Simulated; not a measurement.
# Li2PbBeS4, r2SCAN: a self-consistent calculation at fixed positions

Program: an electronic-structure code (development build), plane waves with its own PAW datasets. The cell is a known structure type with other elements put in, at an estimated volume. It was generated, and needn't be a real material.

## Input

Lengths are in Å, energies in eV and positions fractional. Keys for the starting density, mixing and convergence are left out.

```yaml
crystal:
  lattice:
    - [-3.152917, 3.152917, 3.773322]
    - [3.152917, -3.152917, 3.773322]
    - [3.152917, 3.152917, -3.773322]
  atoms:
    - { symbol: Li, position: [0.75, 0.25, 0.5] }
    - { symbol: Li, position: [0.25, 0.75, 0.5] }
    - { symbol: Pb, position: [0.5, 0.5, 0.0] }
    - { symbol: Be, position: [0.0, 0.0, 0.0] }
    - { symbol: S, position: [0.34781, 0.34781, 0.38182] }
    - { symbol: S, position: [0.65219, 0.03401, 0.0] }
    - { symbol: S, position: [0.96599, 0.96599, 0.61818] }
    - { symbol: S, position: [0.03401, 0.65219, 0.0] }
kpoints:
  mp_grid: { grid: [4, 4, 4], shift: [0.5, 0.5, 0.5] }
magnetization:
  spin_polarized: false
scf:
  occupations: { method: fermi_dirac, width: 0.0493 }
  lower_state_search: "off"
hamiltonian:
  pseudopotentials: { kind: paw }
  xc: r2scan
basis:
  ecutwfc: 500
```

## Result

- Free energy: -16053.5152 eV per cell, -2006.6894 eV per atom (its zero depends on the PAW datasets)
- Energy extrapolated to zero smearing: -16053.4822 eV per cell
- Valence electrons: 46
- k-points at the start of the run: 11
- Spin: not polarised

Electrons near each atom are the smooth valence density's integral over a sphere (radii in Å: Li 1.40, Pb 1.40, Be 1.31, S 1.32). The spheres may overlap, only waves up to 11 Å⁻¹ are summed, and the values aren't ionic charges.

| Atom | Electrons |
|---|---|
| Li 1 | 2.96 |
| Li 2 | 2.96 |
| Pb 3 | 11.76 |
| Be 4 | 2.52 |
| S 5 | 5.30 |
| S 6 | 5.30 |
| S 7 | 5.30 |
| S 8 | 5.30 |

Long-wave Fourier components of the smooth valence density, as its integral over the cell times exp(-iG·r), in electrons:

| h k l | d, Å | Re | Im |
|---|---|---|---|
| 1 0 -1 | 4.839 | -5.73 | 0.00 |
| 0 1 0 | 4.839 | -5.73 | 0.00 |
| 0 1 -1 | 4.839 | -5.73 | 0.00 |
| 1 0 0 | 4.839 | -5.73 | 0.00 |
| 0 0 1 | 4.459 | 8.87 | 0.00 |
| 1 -1 0 | 4.459 | 8.87 | 0.00 |
| 1 -1 1 | 3.153 | 3.70 | 0.00 |
| 1 -1 -1 | 3.153 | 3.70 | 0.00 |
| 0 2 -1 | 2.880 | 10.8 | -7.84 |
| 1 1 0 | 2.880 | 10.8 | 7.84 |
| 1 1 -2 | 2.880 | 10.8 | 7.84 |
| 2 0 -1 | 2.880 | 10.8 | -7.84 |
| 0 1 1 | 2.642 | -7.33 | 4.27 |
| 0 1 -2 | 2.642 | -7.33 | 4.27 |

This state isn't known to be the ground state.
